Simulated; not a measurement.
# Cd2Tb2, PBE: a self-consistent calculation at fixed positions

Program: an electronic-structure code (development build), plane waves with its own PAW datasets. The cell is a known structure type with other elements put in, then strained and with its atoms displaced. It was generated, and needn't be a real material.

## Input

Lengths are in Å, energies in eV and positions fractional. Keys for the starting density, mixing and convergence are left out.

```yaml
crystal:
  lattice:
    - [6.306672, -0.012694, -0.010825]
    - [-0.012694, 6.323638, 0.070239]
    - [-0.008791, 0.05704, 5.112175]
  atoms:
    - { symbol: Cd, position: [0.471711, 0.552528, 0.957386] }
    - { symbol: Cd, position: [0.018791, 0.972398, 0.128138] }
    - { symbol: Tb, position: [0.044212, 0.510014, 0.504725] }
    - { symbol: Tb, position: [0.511931, 0.019093, 0.4747] }
kpoints:
  mp_grid: { grid: [3, 3, 4], shift: [0.5, 0.5, 0.5] }
magnetization:
  spin_polarized: false
scf:
  occupations: { method: fermi_dirac }
  lower_state_search: "off"
hamiltonian:
  pseudopotentials: { kind: paw }
  xc: pbe
basis:
  ecutwfc: 420
```

## Result

- Free energy: -36385.2151 eV per cell, -9096.3038 eV per atom (its zero depends on the PAW datasets)
- Energy extrapolated to zero smearing: -36384.2721 eV per cell
- Valence electrons: 78
- k-points at the start of the run: 18
- Spin: not polarised

Electrons near each atom are the smooth valence density's integral over a sphere (radii in Å: Cd 1.40, Tb 1.40). The spheres may overlap, only waves up to 11 Å⁻¹ are summed, and the values aren't ionic charges.

| Atom | Electrons |
|---|---|
| Cd 1 | 18.57 |
| Cd 2 | 18.59 |
| Tb 3 | 16.70 |
| Tb 4 | 16.70 |

Long-wave Fourier components of the smooth valence density, as its integral over the cell times exp(-iG·r), in electrons:

| h k l | d, Å | Re | Im |
|---|---|---|---|
| 0 1 0 | 6.322 | 0.62 | 8.07 |
| 1 0 0 | 6.307 | -0.42 | -8.63 |
| 0 0 1 | 5.111 | -2.08 | -9.87 |
| 1 -1 0 | 4.474 | 1.37 | 5.74 |
| 1 1 0 | 4.456 | 4.70 | 6.12 |
| 0 1 1 | 4.019 | -3.07 | -10.2 |
| 1 0 -1 | 3.977 | -3.46 | 11.6 |
| 1 0 1 | 3.964 | -4.09 | -13.9 |
| 0 1 -1 | 3.932 | -3.69 | 25.1 |
| 1 -1 -1 | 3.397 | 51.8 | 6.78 |
| 1 1 1 | 3.381 | 49.3 | -13.2 |
| 1 1 -1 | 3.337 | 46.1 | -3.17 |
| 1 -1 1 | 3.337 | 41.2 | -3.21 |
| 0 2 0 | 3.161 | 47.8 | -8.19 |

This state isn't known to be the ground state.
